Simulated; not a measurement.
# Sr2Se2Cu2F2, a composed functional: a self-consistent calculation at fixed positions

Program: an electronic-structure code (development build), plane waves with its own PAW datasets. The cell is a known structure type with other elements put in, at an estimated volume. It was generated, and needn't be a real material.

## Input

Lengths are in Å, energies in eV and positions fractional. Keys for the starting density, mixing and convergence are left out.

```yaml
crystal:
  lattice:
    - [4.010603, 0.0, 0.0]
    - [0.0, 4.010603, 0.0]
    - [0.0, 0.0, 8.778516]
  atoms:
    - { symbol: Sr, position: [0.25, 0.25, 0.1677] }
    - { symbol: Sr, position: [0.75, 0.75, 0.8323] }
    - { symbol: Se, position: [0.25, 0.25, 0.6648] }
    - { symbol: Se, position: [0.75, 0.75, 0.3352] }
    - { symbol: Cu, position: [0.25, 0.75, 0.0] }
    - { symbol: Cu, position: [0.75, 0.25, 0.0] }
    - { symbol: F, position: [0.25, 0.75, 0.5] }
    - { symbol: F, position: [0.75, 0.25, 0.5] }
kpoints:
  mp_grid: { grid: [5, 5, 2], shift: [0.5, 0.5, 0.0] }
magnetization:
  spin_polarized: false
scf:
  occupations: { method: fermi_dirac }
  lower_state_search: "off"
hamiltonian:
  pseudopotentials: { kind: paw }
  xc:
    exchange: { pbe: { weight: 1.0, kappa: 0.592, mu: 0.1258 } }
    correlation: lyp
basis:
  ecutwfc: 420
```

## Result

- Free energy: -32563.0167 eV per cell, -4070.3771 eV per atom (its zero depends on the PAW datasets)
- Energy extrapolated to zero smearing: -32562.8570 eV per cell
- Valence electrons: 104
- k-points at the start of the run: 12
- Spin: not polarised

Electrons near each atom are the smooth valence density's integral over a sphere (radii in Å: Sr 1.40, Se 1.40, Cu 1.40, F 0.96). The spheres may overlap, only waves up to 11 Å⁻¹ are summed, and the values aren't ionic charges.

| Atom | Electrons |
|---|---|
| Sr 1 | 8.43 |
| Sr 2 | 8.43 |
| Se 3 | 14.65 |
| Se 4 | 14.65 |
| Cu 5 | 18.70 |
| Cu 6 | 18.70 |
| F 7 | 6.56 |
| F 8 | 6.56 |

Long-wave Fourier components of the smooth valence density, as its integral over the cell times exp(-iG·r), in electrons:

| h k l | d, Å | Re | Im |
|---|---|---|---|
| 0 0 1 | 8.778 | 16.3 | 0.00 |
| 0 0 2 | 4.389 | 26.3 | 0.00 |
| 0 1 1 | 3.648 | 11.0 | 0.00 |
| 0 1 -1 | 3.648 | -11.0 | 0.00 |
| 1 0 1 | 3.648 | 11.0 | 0.00 |
| 1 0 -1 | 3.648 | -11.0 | 0.00 |
| 0 1 2 | 2.961 | -26.6 | 0.00 |
| 0 1 -2 | 2.961 | 26.6 | 0.00 |
| 1 0 2 | 2.961 | -26.6 | 0.00 |
| 1 0 -2 | 2.961 | 26.6 | 0.00 |
| 0 0 3 | 2.926 | 30.4 | 0.00 |
| 1 1 0 | 2.836 | 9.56 | 0.00 |
| 1 -1 0 | 2.836 | -9.56 | 0.00 |
| 1 1 1 | 2.699 | 23.5 | 0.00 |

This state isn't known to be the ground state.
